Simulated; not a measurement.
# As2K6, PBE: a self-consistent calculation at fixed positions

Program: an electronic-structure code (development build), plane waves with its own PAW datasets. The cell is strained, with displaced atoms. It was generated, and needn't be a real material.

## Input

Lengths are in Å, energies in eV and positions fractional. Keys for the starting density, mixing and convergence are left out.

```yaml
crystal:
  lattice:
    - [5.882716, -0.025666, 0.030339]
    - [-2.963586, 5.034979, -0.022248]
    - [0.053636, -0.01445, 10.204377]
  atoms:
    - { symbol: As, position: [0.266012, 0.62623, 0.272562] }
    - { symbol: As, position: [0.715235, 0.367934, 0.721183] }
    - { symbol: K, position: [0.04041, 0.999056, 0.266106] }
    - { symbol: K, position: [0.965716, 0.027463, 0.764047] }
    - { symbol: K, position: [0.36122, 0.700353, 0.60375] }
    - { symbol: K, position: [0.629796, 0.349297, 0.078391] }
    - { symbol: K, position: [0.328416, 0.667444, 0.956973] }
    - { symbol: K, position: [0.644402, 0.299286, 0.441834] }
kpoints:
  mp_grid: { grid: [4, 4, 2], shift: [0.5, 0.0, 0.5] }
magnetization:
  spin_polarized: false
scf:
  occupations: { method: fermi_dirac }
  lower_state_search: "off"
hamiltonian:
  pseudopotentials: { kind: paw }
  xc: pbe
basis:
  ecutwfc: 420
```

## Result

- Free energy: -18940.8372 eV per cell, -2367.6047 eV per atom (its zero depends on the PAW datasets)
- Energy extrapolated to zero smearing: -18940.8297 eV per cell
- Valence electrons: 84
- k-points at the start of the run: 16
- Spin: not polarised

Electrons near each atom are the smooth valence density's integral over a sphere (radii in Å: As 1.40, K 1.40). The spheres may overlap, only waves up to 11 Å⁻¹ are summed, and the values aren't ionic charges.

| Atom | Electrons |
|---|---|
| As 1 | 13.88 |
| As 2 | 13.91 |
| K 3 | 7.87 |
| K 4 | 7.87 |
| K 5 | 7.85 |
| K 6 | 7.83 |
| K 7 | 7.84 |
| K 8 | 7.88 |

Long-wave Fourier components of the smooth valence density, as its integral over the cell times exp(-iG·r), in electrons:

| h k l | d, Å | Re | Im |
|---|---|---|---|
| 0 0 1 | 10.204 | -3.88 | 0.27 |
| 0 0 2 | 5.102 | -22.1 | -2.65 |
| 1 -1 0 | 5.095 | -15.6 | -0.61 |
| 1 0 0 | 5.057 | -7.53 | -1.40 |
| 0 1 0 | 5.022 | -16.1 | -1.10 |
| 1 -1 1 | 4.578 | 9.86 | 0.66 |
| 1 0 1 | 4.544 | -18.1 | -3.55 |
| 1 -1 -1 | 4.540 | -1.63 | 1.77 |
| 1 0 -1 | 4.517 | 19.6 | -1.16 |
| 0 1 -1 | 4.511 | -9.47 | 1.24 |
| 0 1 1 | 4.501 | 8.70 | 2.70 |
| 1 -1 2 | 3.624 | -9.50 | 0.88 |
| 1 0 2 | 3.605 | -10.1 | 6.67 |
| 1 -1 -2 | 3.587 | 0.60 | -4.08 |

This state isn't known to be the ground state.
